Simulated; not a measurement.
# Pr2Au2Sb2, PBE: a self-consistent calculation at fixed positions

Program: an electronic-structure code (development build), plane waves with its own PAW datasets. The cell is a known structure type with other elements put in, then strained and with its atoms displaced. It was generated, and needn't be a real material.

## Input

Lengths are in Å, energies in eV and positions fractional. Keys for the starting density, mixing and convergence are left out.

```yaml
crystal:
  lattice:
    - [4.693525, -0.046722, 0.08018]
    - [-2.387225, 4.122592, -0.147566]
    - [0.143989, -0.222867, 8.272906]
  atoms:
    - { symbol: Pr, position: [0.966082, 0.016119, 0.242795] }
    - { symbol: Pr, position: [0.02431, 0.980331, 0.732966] }
    - { symbol: Au, position: [0.329381, 0.660913, 0.042826] }
    - { symbol: Au, position: [0.677216, 0.361371, 0.554544] }
    - { symbol: Sb, position: [0.360363, 0.672207, 0.467336] }
    - { symbol: Sb, position: [0.668743, 0.353509, 0.986007] }
kpoints:
  mp_grid: { grid: [5, 5, 2], shift: [0.0, 0.5, 0.5] }
magnetization:
  spin_polarized: false
scf:
  occupations: { method: fermi_dirac }
  lower_state_search: "off"
hamiltonian:
  pseudopotentials: { kind: paw }
  xc: pbe
basis:
  ecutwfc: 420
```

## Result

- Free energy: -53140.0977 eV per cell, -8856.6830 eV per atom (its zero depends on the PAW datasets)
- Energy extrapolated to zero smearing: -53139.6010 eV per cell
- Valence electrons: 94
- k-points at the start of the run: 25
- Spin: not polarised

Electrons near each atom are the smooth valence density's integral over a sphere (radii in Å: Pr 1.40, Au 1.40, Sb 1.40). The spheres may overlap, only waves up to 11 Å⁻¹ are summed, and the values aren't ionic charges.

| Atom | Electrons |
|---|---|
| Pr 1 | 10.41 |
| Pr 2 | 10.41 |
| Au 3 | 17.92 |
| Au 4 | 17.93 |
| Sb 5 | 13.21 |
| Sb 6 | 13.20 |

Long-wave Fourier components of the smooth valence density, as the integral over the cell of the density times exp(-iG·r), in electrons:

| h k l | d, Å | Re | Im |
|---|---|---|---|
| 0 0 1 | 8.261 | -0.08 | -0.41 |
| 0 0 2 | 4.130 | 28.9 | -12.8 |
| 1 -1 0 | 4.103 | -6.34 | -0.27 |
| 0 1 0 | 4.094 | -13.2 | 2.35 |
| 1 0 0 | 4.038 | -10.3 | 1.90 |
| 1 -1 1 | 3.759 | 12.6 | 5.23 |
| 0 1 -1 | 3.748 | -8.32 | 4.42 |
| 1 0 1 | 3.632 | -6.72 | -5.46 |
| 1 0 -1 | 3.624 | 7.46 | -6.76 |
| 1 -1 -1 | 3.596 | -16.1 | 4.29 |
| 0 1 1 | 3.594 | 6.91 | 3.04 |
| 1 -1 2 | 2.996 | -29.2 | 2.09 |
| 0 1 -2 | 2.987 | -28.7 | -1.92 |
| 1 0 2 | 2.892 | -25.3 | 1.68 |

This state isn't known to be the ground state. Spin polarisation was switched off, and a magnetic state may lie much lower.
